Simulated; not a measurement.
# Cl2N2Hf2, PBE0: a self-consistent calculation at fixed positions

Program: an electronic-structure code (development build), plane waves with its own PAW datasets. The cell is a known structure type with other elements put in, at an estimated volume. It was generated, and needn't be a real material.

## Input

Lengths are in Å, energies in eV and positions fractional. Keys for the starting density, mixing and convergence are left out.

```yaml
crystal:
  lattice:
    - [4.049135, 0.0, 0.0]
    - [0.0, 3.502627, 0.0]
    - [0.0, 0.0, 8.502545]
  atoms:
    - { symbol: Cl, position: [0.25, 0.25, 0.3393] }
    - { symbol: Cl, position: [0.75, 0.75, 0.6607] }
    - { symbol: "N", position: [0.25, 0.25, 0.959] }
    - { symbol: "N", position: [0.75, 0.75, 0.041] }
    - { symbol: Hf, position: [0.25, 0.75, 0.1] }
    - { symbol: Hf, position: [0.75, 0.25, 0.9] }
kpoints:
  mp_grid: { grid: [3, 3, 1], shift: [0, 0, 0] }
magnetization:
  spin_polarized: false
scf:
  occupations: { method: fermi_dirac }
hamiltonian:
  pseudopotentials: { kind: paw }
  xc: pbe0
total_charge: -1
basis:
  ecutwfc: 420
```

## Result

The hybrid ran on the mesh above. Its free energy and density were then corrected to a 5×5×2 mesh, by adding the change that a PBE run showed between the two meshes.

- Free energy: -34366.7187 eV per cell, -5727.7865 eV per atom (its zero depends on the PAW datasets)
- Valence electrons: 77
- k-points at the start of the run: 4
- Spin: not polarised

Electrons near each atom are the smooth valence density's integral over a sphere (radii in Å: Cl 1.28, N 1.02, Hf 1.40). The spheres may overlap, only waves up to 11 Å⁻¹ are summed, and the values aren't ionic charges.

| Atom | Electrons |
|---|---|
| Cl 1 | 6.31 |
| Cl 2 | 6.31 |
| N 3 | 5.20 |
| N 4 | 5.20 |
| Hf 5 | 24.47 |
| Hf 6 | 24.47 |

Long-wave Fourier components of the smooth valence density, as its integral over the cell times exp(-iG·r), in electrons:

| h k l | d, Å | Re | Im |
|---|---|---|---|
| 0 0 1 | 8.502 | 42.0 | 0.00 |
| 0 0 2 | 4.251 | 16.1 | 0.00 |
| 1 0 1 | 3.656 | -28.2 | 0.00 |
| 1 0 -1 | 3.656 | 28.2 | 0.00 |
| 0 1 1 | 3.239 | 16.7 | 0.00 |
| 0 1 -1 | 3.239 | -16.7 | 0.00 |
| 1 0 2 | 2.932 | -23.0 | 0.00 |
| 1 0 -2 | 2.932 | 23.0 | 0.00 |
| 0 0 3 | 2.834 | 1.14 | 0.00 |
| 0 1 2 | 2.703 | 39.4 | 0.00 |
| 0 1 -2 | 2.703 | -39.4 | 0.00 |
| 1 1 0 | 2.649 | 19.7 | 0.00 |
| 1 -1 0 | 2.649 | -19.7 | 0.00 |
| 1 1 1 | 2.529 | 21.7 | 0.00 |

This state isn't known to be the ground state.
